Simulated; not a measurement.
# Ca4Se4, a composed functional: a self-consistent calculation at fixed positions

Program: an electronic-structure code (development build), plane waves with its own PAW datasets. The cell is strained, with displaced atoms. It was generated, and needn't be a real material.

## Input

Lengths are in Å, energies in eV and positions fractional. Keys for the starting density, mixing and convergence are left out.

```yaml
crystal:
  lattice:
    - [-5.939737, 0.002089, 0.008439]
    - [-0.008439, -0.004689, 5.925166]
    - [2.96356, 5.943431, 2.953674]
  atoms:
    - { symbol: Ca, position: [0.984198, 0.984507, 0.987312] }
    - { symbol: Ca, position: [0.477332, 0.494034, 0.97819] }
    - { symbol: Ca, position: [0.752436, 0.734643, 0.509463] }
    - { symbol: Ca, position: [0.243868, 0.24791, 0.512741] }
    - { symbol: Se, position: [0.754694, 0.249152, 0.503073] }
    - { symbol: Se, position: [0.255226, 0.755606, 0.517348] }
    - { symbol: Se, position: [0.991098, 0.517417, 0.994621] }
    - { symbol: Se, position: [0.514548, 0.982261, 0.995928] }
kpoints:
  mp_grid: { grid: [4, 4, 3], shift: [0.5, 0.5, 0.0] }
magnetization:
  spin_polarized: false
scf:
  occupations: { method: cold, width: 0.0242 }
  lower_state_search: "off"
hamiltonian:
  pseudopotentials: { kind: paw }
  xc: { exchange: rpw86, correlation: pbe }
basis:
  ecutwfc: 420
```

## Result

- Free energy: -29369.5492 eV per cell, -3671.1936 eV per atom (its zero depends on the PAW datasets)
- Energy extrapolated to zero smearing: -29369.5492 eV per cell
- Valence electrons: 104
- k-points at the start of the run: 24
- Spin: not polarised

Electrons near each atom are the smooth valence density's integral over a sphere (radii in Å: Ca 1.40, Se 1.40). The spheres may overlap, only waves up to 11 Å⁻¹ are summed, and the values aren't ionic charges.

| Atom | Electrons |
|---|---|
| Ca 1 | 8.47 |
| Ca 2 | 8.46 |
| Ca 3 | 8.43 |
| Ca 4 | 8.43 |
| Se 5 | 15.18 |
| Se 6 | 15.18 |
| Se 7 | 15.18 |
| Se 8 | 15.17 |

Long-wave Fourier components of the smooth valence density, as its integral over the cell times exp(-iG·r), in electrons:

| h k l | d, Å | Re | Im |
|---|---|---|---|
| 0 0 1 | 5.947 | 0.02 | 5.67 |
| 1 0 0 | 5.315 | 0.46 | 1.76 |
| 1 0 -1 | 5.312 | -1.72 | 1.99 |
| 0 1 0 | 5.307 | -0.12 | 3.55 |
| 0 1 1 | 5.300 | -1.12 | 3.17 |
| 1 1 0 | 4.201 | -0.22 | 0.95 |
| 1 -1 -1 | 4.189 | 0.40 | 1.36 |
| 1 1 -1 | 3.432 | -22.9 | 3.38 |
| 1 1 1 | 3.430 | -23.1 | 5.95 |
| 1 -1 0 | 3.427 | -22.4 | 0.96 |
| 1 -1 -2 | 3.422 | -22.3 | -1.66 |
| 1 0 1 | 3.299 | 0.99 | 1.12 |
| 0 1 -1 | 3.297 | 1.07 | 3.45 |
| 1 0 -2 | 3.296 | 2.78 | 2.23 |

This state isn't known to be the ground state.
